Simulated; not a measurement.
# Mg2CdS4, r2SCAN: a self-consistent calculation at fixed positions

Program: an electronic-structure code (development build), plane waves with its own PAW datasets. The cell is a known structure type with other elements put in, at an estimated volume. It was generated, and needn't be a real material.

## Input

Lengths are in Å, energies in eV and positions fractional. Keys for the starting density, mixing and convergence are left out.

```yaml
crystal:
  lattice:
    - [0.0, 5.525248, 0.0]
    - [5.525248, 0.0, 0.0]
    - [2.762624, 2.762624, -4.991154]
  atoms:
    - { symbol: Mg, position: [0.5, 0.5, 0.0] }
    - { symbol: Mg, position: [0.75, 0.25, 0.5] }
    - { symbol: Cd, position: [0.0, 0.0, 0.0] }
    - { symbol: S, position: [0.4, 0.41, 0.72] }
    - { symbol: S, position: [0.59, 0.12, 0.28] }
    - { symbol: S, position: [0.88, 0.87, 0.72] }
    - { symbol: S, position: [0.13, 0.6, 0.28] }
kpoints:
  mp_grid: { grid: [4, 4, 4], shift: [0.0, 0.0, 0.0] }
magnetization:
  spin_polarized: false
scf:
  occupations: { method: fermi_dirac }
  lower_state_search: "off"
hamiltonian:
  pseudopotentials: { kind: paw }
  xc: r2scan
basis:
  ecutwfc: 500
```

## Result

- Free energy: -15748.5222 eV per cell, -2249.7889 eV per atom (its zero depends on the PAW datasets)
- Energy extrapolated to zero smearing: -15748.4123 eV per cell
- Valence electrons: 64
- k-points at the start of the run: 14
- Spin: not polarised

Electrons near each atom are the smooth valence density's integral over a sphere (radii in Å: Mg 1.40, Cd 1.40, S 1.32). The spheres may overlap, only waves up to 11 Å⁻¹ are summed, and the values aren't ionic charges.

| Atom | Electrons |
|---|---|
| Mg 1 | 9.47 |
| Mg 2 | 9.60 |
| Cd 3 | 18.79 |
| S 4 | 5.35 |
| S 5 | 5.35 |
| S 6 | 5.35 |
| S 7 | 5.35 |

Long-wave Fourier components of the smooth valence density, as its integral over the cell times exp(-iG·r), in electrons:

| h k l | d, Å | Re | Im |
|---|---|---|---|
| 0 0 1 | 4.991 | 13.5 | 0.00 |
| 0 1 0 | 4.834 | 7.30 | -7.96 |
| 0 1 1 | 4.834 | 7.30 | 7.96 |
| 1 0 0 | 4.834 | 7.30 | 7.96 |
| 1 0 1 | 4.834 | 7.30 | -7.96 |
| 1 1 1 | 3.907 | 15.5 | 0.00 |
| 1 -1 0 | 3.907 | 15.5 | 0.00 |
| 1 1 0 | 3.076 | 28.0 | 10.8 |
| 1 1 2 | 3.076 | 28.0 | -10.8 |
| 1 -1 1 | 3.076 | 28.0 | 10.8 |
| 1 -1 -1 | 3.076 | 28.0 | -10.8 |
| 0 1 2 | 2.850 | 6.83 | -7.13 |
| 0 1 -1 | 2.850 | 6.83 | 7.13 |
| 1 0 2 | 2.850 | 6.83 | 7.13 |

This state isn't known to be the ground state.
